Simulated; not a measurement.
# AgO2, PBEsol: a self-consistent calculation at fixed positions

Program: an electronic-structure code (development build), plane waves with its own PAW datasets. The cell is a crystal's, with a point defect. It was generated, and needn't be a real material.

## Input

Lengths are in Å, energies in eV and positions fractional. Keys for the starting density, mixing and convergence are left out.

```yaml
crystal:
  lattice:
    - [3.483529, -0.102635, 0.055059]
    - [-1.830649, 2.892406, -0.046264]
    - [-1.672258, 0.959395, 6.069307]
  atoms:
    - { symbol: Ag, position: [0.976696, 0.006533, 0.003779] }
    - { symbol: O, position: [0.102705, 0.894442, 0.321719] }
    - { symbol: O, position: [0.851864, 0.096651, 0.666562] }
kpoints:
  mp_grid: { grid: [6, 6, 3], shift: [0.0, 0.5, 0.5] }
magnetization:
  spin_polarized: false
scf:
  occupations: { method: fermi_dirac }
  lower_state_search: "off"
hamiltonian:
  pseudopotentials: { kind: paw }
  xc: pbesol
basis:
  ecutwfc: 420
```

## Result

- Free energy: -8633.9597 eV per cell, -2877.9866 eV per atom (its zero depends on the PAW datasets)
- Energy extrapolated to zero smearing: -8633.8481 eV per cell
- Valence electrons: 31
- k-points at the start of the run: 54
- Spin: not polarised

Electrons near each atom are the smooth valence density's integral over a sphere (radii in Å: Ag 1.40, O 0.95). The spheres may overlap, only waves up to 11 Å⁻¹ are summed, and the values aren't ionic charges.

| Atom | Electrons |
|---|---|
| Ag 1 | 18.05 |
| O 2 | 5.24 |
| O 3 | 5.19 |

Long-wave Fourier components of the smooth valence density, as its integral over the cell times exp(-iG·r), in electrons:

| h k l | d, Å | Re | Im |
|---|---|---|---|
| 0 0 1 | 6.100 | 11.5 | -0.59 |
| 0 0 2 | 3.050 | 7.79 | -0.95 |
| 1 -1 -1 | 2.990 | 19.0 | 3.15 |
| 1 -1 0 | 2.921 | 13.3 | 2.42 |
| 1 0 0 | 2.862 | 17.7 | 2.58 |
| 0 1 0 | 2.808 | 18.4 | -0.30 |
| 1 0 -1 | 2.738 | 13.8 | 2.23 |
| 0 1 1 | 2.701 | 12.7 | -0.68 |
| 1 -1 -2 | 2.498 | 3.87 | 2.24 |
| 1 0 1 | 2.465 | 3.72 | 0.06 |
| 0 1 -1 | 2.424 | 4.02 | -0.12 |
| 1 -1 1 | 2.382 | 3.60 | 0.67 |
| 1 0 -2 | 2.245 | 3.01 | 1.41 |
| 0 1 2 | 2.230 | 3.40 | -1.47 |

This state isn't known to be the ground state.
